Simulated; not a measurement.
# Tl4Hf2S6, revPBE: a self-consistent calculation at fixed positions

Program: an electronic-structure code (development build), plane waves with its own PAW datasets. The cell is a known structure type with other elements put in, at an estimated volume. It was generated, and needn't be a real material.

## Input

Lengths are in Å, energies in eV and positions fractional. Keys for the starting density, mixing and convergence are left out.

```yaml
crystal:
  lattice:
    - [7.896624, 0.0, 0.0]
    - [0.0, 3.755932, 0.0]
    - [-1.333714, 0.0, 10.163441]
  atoms:
    - { symbol: Tl, position: [0.06374, 0.25, 0.66029] }
    - { symbol: Tl, position: [0.93626, 0.75, 0.33971] }
    - { symbol: Tl, position: [0.75009, 0.25, 0.00227] }
    - { symbol: Tl, position: [0.24991, 0.75, 0.99773] }
    - { symbol: Hf, position: [0.41111, 0.25, 0.33548] }
    - { symbol: Hf, position: [0.58889, 0.75, 0.66452] }
    - { symbol: S, position: [0.1362, 0.25, 0.1927] }
    - { symbol: S, position: [0.8638, 0.75, 0.8073] }
    - { symbol: S, position: [0.4565, 0.25, 0.7868] }
    - { symbol: S, position: [0.5435, 0.75, 0.2132] }
    - { symbol: S, position: [0.6888, 0.25, 0.51506] }
    - { symbol: S, position: [0.3112, 0.75, 0.48494] }
kpoints:
  mp_grid: { grid: [3, 5, 2], shift: [0.5, 0.0, 0.5] }
magnetization:
  spin_polarized: false
scf:
  occupations: { method: fermi_dirac }
  lower_state_search: "off"
hamiltonian:
  pseudopotentials: { kind: paw }
  xc: revpbe
basis:
  ecutwfc: 420
```

## Result

- Free energy: -82718.8885 eV per cell, -6893.2407 eV per atom (its zero depends on the PAW datasets)
- Energy extrapolated to zero smearing: -82718.8879 eV per cell
- Valence electrons: 140
- k-points at the start of the run: 9
- Spin: not polarised

Electrons near each atom are the smooth valence density's integral over a sphere (radii in Å: Tl 1.40, Hf 1.40, S 1.32). The spheres may overlap, only waves up to 11 Å⁻¹ are summed, and the values aren't ionic charges.

| Atom | Electrons |
|---|---|
| Tl 1 | 11.17 |
| Tl 2 | 11.17 |
| Tl 3 | 11.18 |
| Tl 4 | 11.18 |
| Hf 5 | 23.90 |
| Hf 6 | 23.90 |
| S 7 | 5.36 |
| S 8 | 5.36 |
| S 9 | 5.39 |
| S 10 | 5.39 |
| S 11 | 5.43 |
| S 12 | 5.43 |

Long-wave Fourier components of the smooth valence density, as its integral over the cell times exp(-iG·r), in electrons:

| h k l | d, Å | Re | Im |
|---|---|---|---|
| 0 0 1 | 10.163 | -18.7 | 0.00 |
| 1 0 0 | 7.830 | -26.8 | 0.00 |
| 1 0 -1 | 6.634 | 32.5 | 0.00 |
| 1 0 1 | 5.846 | -5.64 | 0.00 |
| 0 0 2 | 5.082 | -15.6 | 0.00 |
| 1 0 -2 | 4.541 | -2.20 | 0.00 |
| 1 0 2 | 4.030 | 20.9 | 0.00 |
| 2 0 0 | 3.915 | 12.1 | 0.00 |
| 2 0 -1 | 3.824 | -56.7 | 0.00 |
| 0 1 1 | 3.523 | -18.3 | 0.00 |
| 0 1 -1 | 3.523 | 18.3 | 0.00 |
| 2 0 1 | 3.503 | 5.03 | 0.00 |
| 0 0 3 | 3.388 | 52.2 | 0.00 |
| 1 1 0 | 3.386 | -10.8 | 0.00 |

This state isn't known to be the ground state.
